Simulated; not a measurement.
# Ba4Mg8, RPBE: a self-consistent calculation at fixed positions

Program: an electronic-structure code (development build), plane waves with its own PAW datasets. The cell is strained, with displaced atoms. It was generated, and needn't be a real material.

## Input

Lengths are in Å, energies in eV and positions fractional. Keys for the starting density, mixing and convergence are left out.

```yaml
crystal:
  lattice:
    - [3.290203, 5.66703, 0.118056]
    - [-3.251952, 5.644945, 0.136078]
    - [-0.028647, 0.233223, 10.324713]
  atoms:
    - { symbol: Ba, position: [0.33742, 0.337978, 0.061331] }
    - { symbol: Ba, position: [0.665004, 0.671657, 0.557597] }
    - { symbol: Ba, position: [0.337895, 0.331792, 0.439643] }
    - { symbol: Ba, position: [0.664319, 0.672878, 0.947287] }
    - { symbol: Mg, position: [0.005859, 0.001743, 0.001454] }
    - { symbol: Mg, position: [0.995023, 0.002012, 0.500043] }
    - { symbol: Mg, position: [0.84149, 0.847082, 0.253936] }
    - { symbol: Mg, position: [0.162954, 0.666622, 0.751867] }
    - { symbol: Mg, position: [0.339656, 0.82928, 0.256374] }
    - { symbol: Mg, position: [0.151587, 0.17373, 0.748325] }
    - { symbol: Mg, position: [0.836386, 0.32357, 0.243742] }
    - { symbol: Mg, position: [0.684039, 0.155686, 0.752189] }
kpoints:
  mp_grid: { grid: [3, 3, 2], shift: [0.0, 0.5, 0.5] }
magnetization:
  spin_polarized: false
scf:
  occupations: { method: fermi_dirac, width: 0.0564 }
  lower_state_search: "off"
hamiltonian:
  pseudopotentials: { kind: paw }
  xc: rpbe
basis:
  ecutwfc: 420
```

## Result

- Free energy: -39250.4564 eV per cell, -3270.8714 eV per atom (its zero depends on the PAW datasets)
- Energy extrapolated to zero smearing: -39250.3986 eV per cell
- Valence electrons: 120
- k-points at the start of the run: 9
- Spin: not polarised

Electrons near each atom are the smooth valence density's integral over a sphere (radii in Å: Ba 1.40, Mg 1.40). The spheres may overlap, only waves up to 11 Å⁻¹ are summed, and the values aren't ionic charges.

| Atom | Electrons |
|---|---|
| Ba 1 | 7.40 |
| Ba 2 | 7.40 |
| Ba 3 | 7.40 |
| Ba 4 | 7.40 |
| Mg 5 | 8.86 |
| Mg 6 | 8.86 |
| Mg 7 | 8.85 |
| Mg 8 | 8.83 |
| Mg 9 | 8.85 |
| Mg 10 | 8.84 |
| Mg 11 | 8.85 |
| Mg 12 | 8.84 |

Long-wave Fourier components of the smooth valence density, as its integral over the cell times exp(-iG·r), in electrons:

| h k l | d, Å | Re | Im |
|---|---|---|---|
| 0 0 1 | 10.317 | -0.03 | -0.67 |
| 1 0 0 | 5.679 | 13.9 | 0.92 |
| 1 1 0 | 5.652 | 14.5 | 0.53 |
| 0 1 0 | 5.645 | 13.9 | -0.33 |
| 0 0 2 | 5.158 | -14.8 | 0.17 |
| 1 1 1 | 5.053 | -5.49 | -1.32 |
| 1 0 1 | 5.013 | 6.02 | 1.65 |
| 0 1 1 | 5.011 | 5.49 | -0.90 |
| 1 0 -1 | 4.939 | -5.74 | -1.71 |
| 0 1 -1 | 4.896 | -6.85 | -0.06 |
| 1 1 -1 | 4.865 | 6.36 | 0.42 |
| 1 1 2 | 3.898 | -1.96 | -0.80 |
| 0 1 2 | 3.861 | -1.61 | 1.64 |
| 1 0 2 | 3.852 | -0.70 | -0.92 |

This state isn't known to be the ground state.
